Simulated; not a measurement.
# Zn, PBE: a self-consistent calculation at fixed positions

Program: an electronic-structure code (development build), plane waves with its own PAW datasets. The system is an isolated atom, molecule or cluster in a periodic box.

## Input

Lengths are in Å, energies in eV and positions fractional. Keys for the starting density, mixing and convergence are left out.

```yaml
crystal:
  lattice:
    - [6.309619, 0.0, 0.0]
    - [0.0, 6.506012, 0.0]
    - [0.0, 0.0, 7.897723]
  atoms:
    - { symbol: Zn, position: [0.90406, 0.574621, 0.799243] }
kpoints:
  mp_grid: { grid: [1, 1, 1], shift: [0.0, 0.0, 0.0] }
magnetization:
  spin_polarized: false
scf:
  occupations: { method: fermi_dirac }
  lower_state_search: "off"
hamiltonian:
  pseudopotentials: { kind: paw }
  xc: pbe
basis:
  ecutwfc: 420
```

## Result

- Free energy: -3318.0533 eV per cell, -3318.0533 eV per atom (its zero depends on the PAW datasets)
- Energy extrapolated to zero smearing: -3318.0533 eV per cell
- Valence electrons: 12
- k-points at the start of the run: 1
- Spin: not polarised

Electrons near each atom are the smooth valence density's integral over a sphere (radii in Å: Zn 1.40). The spheres may overlap, only waves up to 11 Å⁻¹ are summed, and the values aren't ionic charges.

| Atom | Electrons |
|---|---|
| Zn 1 | 10.80 |

Long-wave Fourier components of the smooth valence density, as its integral over the cell times exp(-iG·r), in electrons:

| h k l | d, Å | Re | Im |
|---|---|---|---|
| 0 0 1 | 7.898 | 3.42 | 10.7 |
| 0 1 0 | 6.506 | -9.73 | 4.93 |
| 1 0 0 | 6.310 | 8.93 | 6.15 |
| 0 1 1 | 5.022 | -7.24 | -7.35 |
| 0 1 -1 | 5.022 | 1.64 | 10.2 |
| 1 0 1 | 4.930 | -2.97 | 9.82 |
| 1 0 -1 | 4.930 | 8.11 | -6.28 |
| 1 1 0 | 4.529 | -9.92 | -1.34 |
| 1 -1 0 | 4.529 | -4.79 | -8.78 |
| 0 0 2 | 3.949 | -7.80 | 5.55 |
| 1 1 1 | 3.929 | -1.66 | -9.39 |
| 1 1 -1 | 3.929 | -4.09 | 8.61 |
| 1 -1 1 | 3.929 | 6.59 | -6.90 |
| 1 -1 -1 | 3.929 | -9.37 | 1.80 |

This state isn't known to be the ground state.
